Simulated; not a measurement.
# Pb6O2F2Cl4H2, r2SCAN: a self-consistent calculation at fixed positions

Program: an electronic-structure code (development build), plane waves with its own PAW datasets. The cell is a stack of two films. It was generated, and needn't be a real material.

## Input

Lengths are in Å, energies in eV and positions fractional. Keys for the starting density, mixing and convergence are left out.

```yaml
crystal:
  lattice:
    - [7.193193, 0.015385, 0.200202]
    - [0.012733, 5.874533, -0.101603]
    - [0.248308, -0.152268, 8.532468]
  atoms:
    - { symbol: Pb, position: [0.116458, 0.424014, 0.274974] }
    - { symbol: Pb, position: [0.292822, 0.87108, 0.552643] }
    - { symbol: Pb, position: [0.65593, 0.421584, 0.416197] }
    - { symbol: Pb, position: [0.491071, 0.844312, 0.122371] }
    - { symbol: O, position: [0.410595, 0.645432, 0.340496] }
    - { symbol: O, position: [0.239922, 0.623527, 0.028096] }
    - { symbol: F, position: [0.386681, 0.108828, 0.320581] }
    - { symbol: F, position: [0.23254, 0.165464, 0.037885] }
    - { symbol: Cl, position: [0.724823, 0.3927, 0.0437] }
    - { symbol: Cl, position: [0.914012, 0.860119, 0.325455] }
    - { symbol: Pb, position: [0.039992, 0.281174, 0.869436] }
    - { symbol: Pb, position: [0.754971, 0.743345, 0.842319] }
    - { symbol: H, position: [0.849993, 0.514096, 0.679525] }
    - { symbol: H, position: [0.890138, 0.969757, 0.683182] }
    - { symbol: Cl, position: [0.598953, 0.243142, 0.844951] }
    - { symbol: Cl, position: [0.19635, 0.750128, 0.851886] }
kpoints:
  mp_grid: { grid: [3, 3, 2], shift: [0.5, 0.0, 0.0] }
magnetization:
  spin_polarized: false
scf:
  occupations: { method: fermi_dirac }
  lower_state_search: "off"
hamiltonian:
  pseudopotentials: { kind: paw }
  xc: r2scan
basis:
  ecutwfc: 500
```

## Result

- Free energy: -78645.0887 eV per cell, -4915.3180 eV per atom (its zero depends on the PAW datasets)
- Energy extrapolated to zero smearing: -78645.0081 eV per cell
- Valence electrons: 140
- k-points at the start of the run: 10
- Spin: not polarised

Electrons near each atom are the smooth valence density's integral over a sphere (radii in Å: Pb 1.40, O 0.95, F 0.96, Cl 1.28, H 0.66). The spheres may overlap, only waves up to 11 Å⁻¹ are summed, and the values aren't ionic charges.

| Atom | Electrons |
|---|---|
| Pb 1 | 11.76 |
| Pb 2 | 11.83 |
| Pb 3 | 11.77 |
| Pb 4 | 11.88 |
| O 5 | 5.62 |
| O 6 | 5.63 |
| F 7 | 6.70 |
| F 8 | 6.71 |
| Cl 9 | 6.39 |
| Cl 10 | 6.16 |
| Pb 11 | 11.86 |
| Pb 12 | 12.00 |
| H 13 | 0.62 |
| H 14 | 0.59 |
| Cl 15 | 6.33 |
| Cl 16 | 6.46 |

Long-wave Fourier components of the smooth valence density, as its integral over the cell times exp(-iG·r), in electrons:

| h k l | d, Å | Re | Im |
|---|---|---|---|
| 0 0 1 | 8.518 | 16.0 | -12.6 |
| 1 0 0 | 7.184 | -7.17 | -12.5 |
| 0 1 0 | 5.872 | -7.98 | 6.98 |
| 1 0 1 | 5.653 | -4.64 | 13.7 |
| 1 0 -1 | 5.344 | 18.2 | -11.8 |
| 0 1 -1 | 4.916 | 1.57 | -11.3 |
| 0 1 1 | 4.757 | -4.05 | 2.29 |
| 1 1 0 | 4.559 | -6.14 | -22.9 |
| 1 -1 0 | 4.534 | -10.9 | -0.34 |
| 0 0 2 | 4.259 | -0.07 | 28.9 |
| 1 -1 1 | 4.111 | 7.74 | 20.4 |
| 1 1 1 | 4.035 | -16.1 | 3.71 |
| 1 1 -1 | 4.005 | -16.6 | -6.41 |
| 1 -1 -1 | 3.901 | -2.90 | 13.6 |

This state isn't known to be the ground state.
